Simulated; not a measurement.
# F4Rb2Ag, r2SCAN: a self-consistent calculation at fixed positions

Program: an electronic-structure code (development build), plane waves with its own PAW datasets. The cell is a known structure type with other elements put in, then strained and with its atoms displaced. It was generated, and needn't be a real material.

## Input

Lengths are in Å, energies in eV and positions fractional. Keys for the starting density, mixing and convergence are left out.

```yaml
crystal:
  lattice:
    - [0.038525, 4.77897, 0.0207]
    - [4.601839, 0.038525, 0.036412]
    - [2.26378, 2.376683, -7.185687]
  atoms:
    - { symbol: F, position: [0.154122, 0.120225, 0.683272] }
    - { symbol: F, position: [0.854627, 0.86007, 0.305746] }
    - { symbol: Rb, position: [0.329523, 0.31556, 0.299403] }
    - { symbol: Rb, position: [0.685446, 0.599004, 0.690323] }
    - { symbol: F, position: [0.505215, 0.038043, 0.988429] }
    - { symbol: F, position: [0.026549, 0.410556, 0.023658] }
    - { symbol: Ag, position: [0.008848, 0.03127, 0.984124] }
kpoints:
  mp_grid: { grid: [4, 4, 3], shift: [0.0, 0.5, 0.5] }
magnetization:
  spin_polarized: false
scf:
  occupations: { method: fermi_dirac }
  lower_state_search: "off"
hamiltonian:
  pseudopotentials: { kind: paw }
  xc: r2scan
basis:
  ecutwfc: 500
```

## Result

- Free energy: -17401.8967 eV per cell, -2485.9852 eV per atom (its zero depends on the PAW datasets)
- Energy extrapolated to zero smearing: -17401.8498 eV per cell
- Valence electrons: 65
- k-points at the start of the run: 24
- Spin: not polarised

Electrons near each atom are the smooth valence density's integral over a sphere (radii in Å: F 0.96, Rb 1.40, Ag 1.40). The spheres may overlap, only waves up to 11 Å⁻¹ are summed, and the values aren't ionic charges.

| Atom | Electrons |
|---|---|
| F 1 | 6.68 |
| F 2 | 6.66 |
| Rb 3 | 7.44 |
| Rb 4 | 7.44 |
| F 5 | 6.66 |
| F 6 | 6.73 |
| Ag 7 | 18.04 |

Long-wave Fourier components of the smooth valence density, as the integral over the cell of the density times exp(-iG·r), in electrons:

| h k l | d, Å | Re | Im |
|---|---|---|---|
| 0 0 1 | 7.213 | 20.7 | 0.83 |
| 1 0 0 | 4.548 | 17.6 | -1.66 |
| 1 0 1 | 4.524 | 13.3 | -1.40 |
| 0 1 0 | 4.403 | 17.4 | -9.36 |
| 0 1 1 | 4.364 | 15.1 | -6.39 |
| 0 0 2 | 3.607 | 8.77 | 0.82 |
| 1 0 -1 | 3.404 | 11.5 | -1.63 |
| 1 0 2 | 3.375 | 9.79 | -1.67 |
| 0 1 -1 | 3.351 | 11.8 | -7.73 |
| 1 1 1 | 3.342 | 22.6 | 0.89 |
| 0 1 2 | 3.299 | 10.7 | -0.53 |
| 1 -1 0 | 3.288 | 23.3 | 0.66 |
| 1 1 0 | 3.052 | -3.93 | -4.65 |
| 1 1 2 | 3.012 | -6.58 | -1.69 |

This state isn't known to be the ground state.
